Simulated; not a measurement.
# Rb3Cl6Sc, PBE: a self-consistent calculation at fixed positions

Program: an electronic-structure code (development build), plane waves with its own PAW datasets. The cell is a known structure type with other elements put in, at an estimated volume, with no exact symmetry. It was generated, and needn't be a real material.

## Input

Lengths are in Å, energies in eV and positions fractional. Keys for the starting density, mixing and convergence are left out.

```yaml
crystal:
  lattice:
    - [0.10458264, 5.40897826, 5.28101141]
    - [5.33761769, 0.13422621, 5.25136683]
    - [5.39027573, 5.43199273, 0.08156817]
  atoms:
    - { symbol: Rb, position: [0.232111, 0.253005, 0.269532] }
    - { symbol: Rb, position: [0.741239, 0.746121, 0.753123] }
    - { symbol: Rb, position: [0.492261, 0.487488, 0.516321] }
    - { symbol: Cl, position: [0.220852, 0.777198, 0.774562] }
    - { symbol: Cl, position: [0.775059, 0.21664, 0.756538] }
    - { symbol: Cl, position: [0.76801, 0.215944, 0.23413] }
    - { symbol: Cl, position: [0.215208, 0.776671, 0.231489] }
    - { symbol: Cl, position: [0.757063, 0.781621, 0.242744] }
    - { symbol: Cl, position: [0.2454, 0.204659, 0.774386] }
    - { symbol: Sc, position: [0.973803, 0.992248, 0.017849] }
kpoints:
  mp_grid: { grid: [3, 3, 3], shift: [0.5, 0.0, 0.5] }
magnetization:
  spin_polarized: false
scf:
  occupations: { method: fermi_dirac }
hamiltonian:
  pseudopotentials: { kind: paw }
  xc: pbe
basis:
  ecutwfc: 420
```

## Result

- Free energy: -18434.3097 eV per cell, -1843.4310 eV per atom (its zero depends on the PAW datasets)
- Energy extrapolated to zero smearing: -18434.3097 eV per cell
- Valence electrons: 80
- k-points at the start of the run: 14
- Spin: not polarised

Electrons near each atom are the smooth valence density's integral over a sphere (radii in Å: Rb 1.40, Cl 1.28, Sc 1.40). The spheres may overlap, only waves up to 11 Å⁻¹ are summed, and the values aren't ionic charges.

| Atom | Electrons |
|---|---|
| Rb 1 | 7.42 |
| Rb 2 | 7.42 |
| Rb 3 | 7.59 |
| Cl 4 | 6.28 |
| Cl 5 | 6.28 |
| Cl 6 | 6.30 |
| Cl 7 | 6.27 |
| Cl 8 | 6.33 |
| Cl 9 | 6.27 |
| Sc 10 | 9.89 |

Long-wave Fourier components of the smooth valence density, as its integral over the cell times exp(-iG·r), in electrons:

| h k l | d, Å | Re | Im |
|---|---|---|---|
| 1 1 1 | 6.238 | 7.79 | 0.81 |
| 0 0 1 | 6.110 | 4.92 | -0.23 |
| 1 0 0 | 6.078 | 6.77 | 1.20 |
| 0 1 0 | 6.033 | 9.15 | 0.08 |
| 1 0 1 | 5.351 | 14.0 | -1.46 |
| 0 1 1 | 5.310 | 14.1 | 0.82 |
| 1 1 0 | 5.224 | 13.8 | 2.40 |
| 1 1 2 | 3.825 | 14.6 | -2.97 |
| 2 1 1 | 3.778 | 14.3 | 3.15 |
| 1 2 1 | 3.742 | 15.1 | 2.20 |
| 1 -1 0 | 3.715 | 14.8 | 0.88 |
| 1 0 -1 | 3.707 | 13.8 | 3.39 |
| 0 1 -1 | 3.700 | 14.5 | 2.66 |
| 2 1 2 | 3.265 | 0.79 | 0.68 |

This state isn't known to be the ground state.
